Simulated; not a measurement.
# Mg3Au3Y3, r2SCAN: a self-consistent calculation at fixed positions

Program: an electronic-structure code (development build), plane waves with its own PAW datasets. The cell is a slab in vacuum. It was generated, and needn't be a real material.

## Input

Lengths are in Å, energies in eV and positions fractional. Keys for the starting density, mixing and convergence are left out.

```yaml
crystal:
  lattice:
    - [7.581477, 0.0, 0.0]
    - [-0.002949, 4.06179, 0.0]
    - [0.0, 0.0, 22.30271987]
  atoms:
    - { symbol: Mg, position: [0.53171, 0.552077, 0.53625644] }
    - { symbol: Mg, position: [0.088103, 0.576889, 0.38111944] }
    - { symbol: Mg, position: [0.23402, 0.59687, 0.59631055] }
    - { symbol: Au, position: [0.421149, 0.991382, 0.60798117] }
    - { symbol: Au, position: [0.422072, 0.462797, 0.42653258] }
    - { symbol: Au, position: [0.926373, 0.56761, 0.51978367] }
    - { symbol: "Y", position: [0.720329, 0.112423, 0.43321467] }
    - { symbol: "Y", position: [0.246347, 0.969434, 0.48934966] }
    - { symbol: "Y", position: [0.890886, 0.004641, 0.61888057] }
kpoints:
  mp_grid: { grid: [3, 5, 1], shift: [0.0, 0.0, 0.0] }
magnetization:
  spin_polarized: false
scf:
  occupations: { method: methfessel_paxton, width: 0.0244 }
  lower_state_search: "off"
hamiltonian:
  pseudopotentials: { kind: paw }
  xc: r2scan
efield:
  axis: 3
  dipole_correction: true
basis:
  ecutwfc: 500
```

## Result

- Free energy: -56847.7870 eV per cell, -6316.4208 eV per atom (its zero depends on the PAW datasets)
- Energy extrapolated to zero smearing: -56847.7866 eV per cell
- Valence electrons: 120
- k-points at the start of the run: 8
- Spin: not polarised

Electrons near each atom are the smooth valence density's integral over a sphere (radii in Å: Mg 1.40, Au 1.40, Y 1.40). The spheres may overlap, only waves up to 11 Å⁻¹ are summed, and the values aren't ionic charges.

| Atom | Electrons |
|---|---|
| Mg 1 | 9.20 |
| Mg 2 | 8.76 |
| Mg 3 | 9.59 |
| Au 4 | 18.02 |
| Au 5 | 18.03 |
| Au 6 | 17.90 |
| Y 7 | 8.75 |
| Y 8 | 8.92 |
| Y 9 | 8.69 |

Long-wave Fourier components of the smooth valence density, as the integral over the cell of the density times exp(-iG·r), in electrons:

| h k l | d, Å | Re | Im |
|---|---|---|---|
| 0 0 1 | 22.303 | -104 | 9.12 |
| 0 0 2 | 11.151 | 63.4 | -12.7 |
| 1 0 0 | 7.582 | -9.91 | -15.4 |
| 0 0 3 | 7.434 | -17.4 | 9.03 |
| 1 0 1 | 7.178 | 9.93 | 9.94 |
| 1 0 -1 | 7.178 | 7.34 | 14.2 |
| 1 0 2 | 6.270 | -6.95 | -2.05 |
| 1 0 -2 | 6.270 | -2.42 | -5.11 |
| 0 0 4 | 5.576 | -15.8 | -1.07 |
| 1 0 3 | 5.308 | 0.53 | -3.58 |
| 1 0 -3 | 5.308 | -4.14 | -9.09 |
| 1 0 4 | 4.492 | 8.98 | 4.25 |
| 1 0 -4 | 4.492 | 10.6 | 22.6 |
| 0 0 5 | 4.460 | 27.1 | -5.97 |

This state isn't known to be the ground state.
